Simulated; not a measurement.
# Bi2K6, a composed functional: a self-consistent calculation at fixed positions

Program: an electronic-structure code (development build), plane waves with its own PAW datasets. The cell is strained, with displaced atoms. It was generated, and needn't be a real material.

## Input

Lengths are in Å, energies in eV and positions fractional. Keys for the starting density, mixing and convergence are left out.

```yaml
crystal:
  lattice:
    - [3.170897, 5.463244, -0.030718]
    - [-3.112572, 5.42957, -0.003737]
    - [-0.047748, -0.035204, 11.096079]
  atoms:
    - { symbol: Bi, position: [0.331681, 0.332507, 0.25085] }
    - { symbol: Bi, position: [0.671102, 0.650035, 0.74927] }
    - { symbol: K, position: [0.991796, 0.002283, 0.243193] }
    - { symbol: K, position: [0.998758, 0.002877, 0.745916] }
    - { symbol: K, position: [0.343673, 0.324733, 0.575688] }
    - { symbol: K, position: [0.664841, 0.664804, 0.087155] }
    - { symbol: K, position: [0.332805, 0.345279, 0.909856] }
    - { symbol: K, position: [0.667691, 0.670008, 0.418422] }
kpoints:
  mp_grid: { grid: [2, 2, 1], shift: [0, 0, 0] }
magnetization:
  spin_polarized: false
scf:
  occupations: { method: fermi_dirac, width: 0.0895 }
hamiltonian:
  pseudopotentials: { kind: paw }
  xc:
    exchange: pbe
    correlation: pbe
    exx: { coeff: 0.468, omega: 0.161 }
basis:
  ecutwfc: 420
```

## Result

The hybrid ran on the mesh above. Its free energy and density were then corrected to a 4×4×2 mesh, by adding the change that a PBE run showed between the two meshes.

- Free energy: -34047.7747 eV per cell, -4255.9718 eV per atom (its zero depends on the PAW datasets)
- Valence electrons: 84
- k-points at the start of the run: 4
- Spin: not polarised

Electrons near each atom are the smooth valence density's integral over a sphere (radii in Å: Bi 1.40, K 1.40). The spheres may overlap, only waves up to 11 Å⁻¹ are summed, and the values aren't ionic charges.

| Atom | Electrons |
|---|---|
| Bi 1 | 12.87 |
| Bi 2 | 12.87 |
| K 3 | 7.83 |
| K 4 | 7.83 |
| K 5 | 7.82 |
| K 6 | 7.81 |
| K 7 | 7.81 |
| K 8 | 7.82 |

Long-wave Fourier components of the smooth valence density, as the integral over the cell of the density times exp(-iG·r), in electrons:

| h k l | d, Å | Re | Im |
|---|---|---|---|
| 0 0 1 | 11.096 | -0.53 | -0.13 |
| 0 0 2 | 5.548 | -25.5 | -0.56 |
| 1 0 0 | 5.468 | -12.7 | 0.74 |
| 1 1 0 | 5.446 | -11.5 | -0.06 |
| 0 1 0 | 5.418 | -13.7 | -0.84 |
| 1 0 -1 | 4.925 | 9.32 | -0.20 |
| 1 1 -1 | 4.901 | -8.17 | -1.43 |
| 1 0 1 | 4.884 | -7.97 | 0.02 |
| 1 1 1 | 4.877 | 10.0 | 1.15 |
| 0 1 1 | 4.876 | -8.38 | -0.68 |
| 0 1 -1 | 4.860 | 7.50 | 1.58 |
| 1 0 -2 | 3.915 | -9.79 | 0.16 |
| 1 1 -2 | 3.899 | -7.51 | 1.49 |
| 0 1 2 | 3.884 | -7.01 | -0.78 |

This state isn't known to be the ground state.
